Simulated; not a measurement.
# W2N4, PBE with spin-orbit coupling: a self-consistent calculation at fixed positions

Program: an electronic-structure code (development build), plane waves with its own PAW datasets. The cell matches entry 1542030 of the Crystallography Open Database, at 0.970 times its volume per atom.

## Input

Lengths are in Å, energies in eV and positions fractional. Keys for the starting density, mixing and convergence are left out.

```yaml
crystal:
  lattice:
    - [1.43023517, 0.82574553, 5.41081225]
    - [-2.86047034, 1.65149107, 10.8216245]
    - [0.0, -1.65149107, 5.41081225]
  atoms:
    - { symbol: W, position: [0.0, 0.0, 0.0], spin: 1, spin_axis: [0.0, -0.29193, 0.95644] }
    - { symbol: W, position: [0.0, 0.5, 0.0], spin: 1, spin_axis: [0.0, -0.29193, 0.95644] }
    - { symbol: "N", position: [0.177, 0.0885, 0.177] }
    - { symbol: "N", position: [0.177, 0.5885, 0.177] }
    - { symbol: "N", position: [0.823, 0.4115, 0.823] }
    - { symbol: "N", position: [0.823, 0.9115, 0.823] }
kpoints:
  mp_grid: { grid: [7, 4, 7], shift: [0.5, 0.5, 0.5] }
magnetization:
  noncollinear: true
  spin_orbit: true
scf:
  occupations: { method: fermi_dirac }
hamiltonian:
  pseudopotentials: { kind: paw_fr }
  xc: pbe
basis:
  ecutwfc: 420
```

## Result

- Free energy: -22338.4190 eV per cell, -3723.0698 eV per atom (its zero depends on the PAW datasets)
- Energy extrapolated to zero smearing: -22338.3495 eV per cell
- Valence electrons: 48
- k-points at the start of the run: 98
- Spin: spinor wavefunctions, with every site's spin moment under 0.01 μB

Electrons near each atom are the smooth valence density's integral over a sphere (radii in Å: W 1.40, N 1.02). The spheres may overlap, only waves up to 11 Å⁻¹ are summed, and the values aren't ionic charges.

| Atom | Electrons |
|---|---|
| W 1 | 12.15 |
| W 2 | 12.15 |
| N 3 | 4.66 |
| N 4 | 4.66 |
| N 5 | 4.66 |
| N 6 | 4.66 |

Long-wave Fourier components of the smooth valence density, as its integral over the cell times exp(-iG·r), in electrons:

| h k l | d, Å | Re | Im |
|---|---|---|---|
| 1 2 1 | 5.411 | 5.53 | 0.00 |
| 2 4 2 | 2.705 | 23.8 | 0.00 |
| 0 2 0 | 2.449 | 15.5 | 0.00 |
| 1 0 0 | 2.449 | 15.4 | 0.00 |
| 0 0 1 | 2.449 | 15.4 | 0.00 |
| 1 0 1 | 2.369 | 4.04 | 0.00 |
| 0 2 1 | 2.369 | 4.02 | 0.00 |
| 1 2 0 | 2.369 | 4.02 | 0.00 |
| 1 4 1 | 2.114 | 6.49 | 0.00 |
| 2 2 1 | 2.114 | 6.46 | 0.00 |
| 1 2 2 | 2.114 | 6.46 | 0.00 |
| 2 2 2 | 1.969 | 13.5 | 0.00 |
| 1 4 2 | 1.969 | 13.5 | 0.00 |
| 2 4 1 | 1.969 | 13.5 | 0.00 |

This state isn't known to be the ground state.
